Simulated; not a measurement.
# Pd3Eu, PBE: a self-consistent calculation at fixed positions

Program: an electronic-structure code (development build), plane waves with its own PAW datasets. The cell is a known structure type with other elements put in, then strained and with its atoms displaced. It was generated, and needn't be a real material.

## Input

Lengths are in Å, energies in eV and positions fractional. Keys for the starting density, mixing and convergence are left out.

```yaml
crystal:
  lattice:
    - [4.23994, -0.026079, 0.032392]
    - [-0.026079, 4.230752, -0.002438]
    - [0.032392, -0.002438, 4.25502]
  atoms:
    - { symbol: Pd, position: [0.002803, 0.492357, 0.516399] }
    - { symbol: Pd, position: [0.492136, 0.986136, 0.461708] }
    - { symbol: Pd, position: [0.513342, 0.503316, 0.989888] }
    - { symbol: Eu, position: [0.993893, 0.999627, 0.999893] }
kpoints:
  mp_grid: { grid: [4, 4, 4], shift: [0.0, 0.5, 0.5] }
magnetization:
  spin_polarized: false
scf:
  occupations: { method: fermi_dirac }
  lower_state_search: "off"
hamiltonian:
  pseudopotentials: { kind: paw }
  xc: pbe
basis:
  ecutwfc: 420
```

## Result

- Free energy: -29681.1235 eV per cell, -7420.2809 eV per atom (its zero depends on the PAW datasets)
- Energy extrapolated to zero smearing: -29680.6730 eV per cell
- Valence electrons: 71
- k-points at the start of the run: 32
- Spin: not polarised

Electrons near each atom are the smooth valence density's integral over a sphere (radii in Å: Pd 1.40, Eu 1.40). The spheres may overlap, only waves up to 11 Å⁻¹ are summed, and the values aren't ionic charges.

| Atom | Electrons |
|---|---|
| Pd 1 | 17.19 |
| Pd 2 | 17.19 |
| Pd 3 | 17.20 |
| Eu 4 | 14.83 |

Long-wave Fourier components of the smooth valence density, as the integral over the cell of the density times exp(-iG·r), in electrons:

| h k l | d, Å | Re | Im |
|---|---|---|---|
| 0 0 1 | 4.255 | -1.60 | -1.03 |
| 1 0 0 | 4.239 | -2.00 | 0.72 |
| 0 1 0 | 4.231 | -2.10 | 0.89 |
| 1 0 1 | 3.026 | -2.48 | 5.41 |
| 1 -1 0 | 3.013 | -2.06 | 0.81 |
| 0 1 -1 | 3.001 | -2.02 | 4.56 |
| 0 1 1 | 2.998 | -1.46 | -4.87 |
| 1 0 -1 | 2.980 | -2.11 | -1.14 |
| 1 1 0 | 2.976 | -2.02 | -2.76 |
| 1 -1 1 | 2.473 | 36.6 | 0.62 |
| 1 1 1 | 2.450 | 35.9 | 2.77 |
| 1 -1 -1 | 2.446 | 36.1 | -3.22 |
| 1 1 -1 | 2.427 | 35.9 | -1.02 |
| 0 0 2 | 2.127 | 29.6 | 3.13 |

This state isn't known to be the ground state. Spin polarisation was switched off, and a magnetic state may lie much lower.
